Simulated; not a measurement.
# SnMn3N, a composed functional: a self-consistent calculation at fixed positions

Program: an electronic-structure code (development build), plane waves with its own PAW datasets. The cell matches entry 1009050 of the Crystallography Open Database, at 1.024 times its volume per atom.

## Input

Lengths are in Å, energies in eV and positions fractional. Keys for the starting density, mixing and convergence are left out.

```yaml
crystal:
  lattice:
    - [4.092686, 0.0, 0.0]
    - [0.0, 4.092686, 0.0]
    - [0.0, 0.0, 4.092686]
  atoms:
    - { symbol: Sn, position: [0.0, 0.0, 0.0] }
    - { symbol: Mn, position: [0.0, 0.5, 0.5] }
    - { symbol: Mn, position: [0.5, 0.0, 0.5] }
    - { symbol: Mn, position: [0.5, 0.5, 0.0] }
    - { symbol: "N", position: [0.5, 0.5, 0.5] }
kpoints:
  mp_grid: { grid: [5, 5, 5], shift: [0.0, 0.0, 0.0] }
magnetization:
  spin_polarized: false
scf:
  occupations: { method: fermi_dirac }
  lower_state_search: "off"
hamiltonian:
  pseudopotentials: { kind: paw }
  xc: { exchange: r2scan, correlation: pbe }
basis:
  ecutwfc: 500
```

## Result

- Free energy: -18131.0929 eV per cell, -3626.2186 eV per atom (its zero depends on the PAW datasets)
- Energy extrapolated to zero smearing: -18130.9468 eV per cell
- Valence electrons: 64
- k-points at the start of the run: 10
- Spin: not polarised

Electrons near each atom are the smooth valence density's integral over a sphere (radii in Å: Sn 1.40, Mn 1.40, N 1.02). The spheres may overlap, only waves up to 11 Å⁻¹ are summed, and the values aren't ionic charges.

| Atom | Electrons |
|---|---|
| Sn 1 | 12.28 |
| Mn 2 | 14.64 |
| Mn 3 | 14.64 |
| Mn 4 | 14.64 |
| N 5 | 4.98 |

Long-wave Fourier components of the smooth valence density, as its integral over the cell times exp(-iG·r), in electrons:

| h k l | d, Å | Re | Im |
|---|---|---|---|
| 0 0 1 | 4.093 | -5.96 | 0.00 |
| 0 1 0 | 4.093 | -5.96 | 0.00 |
| 1 0 0 | 4.093 | -5.96 | 0.00 |
| 0 1 1 | 2.894 | 0.89 | 0.00 |
| 0 1 -1 | 2.894 | 0.89 | 0.00 |
| 1 0 1 | 2.894 | 0.89 | 0.00 |
| 1 0 -1 | 2.894 | 0.89 | 0.00 |
| 1 1 0 | 2.894 | 0.89 | 0.00 |
| 1 -1 0 | 2.894 | 0.89 | 0.00 |
| 1 1 1 | 2.363 | 29.9 | 0.00 |
| 1 1 -1 | 2.363 | 29.9 | 0.00 |
| 1 -1 1 | 2.363 | 29.9 | 0.00 |
| 1 -1 -1 | 2.363 | 29.9 | 0.00 |
| 0 0 2 | 2.046 | 30.5 | 0.00 |

This state isn't known to be the ground state.
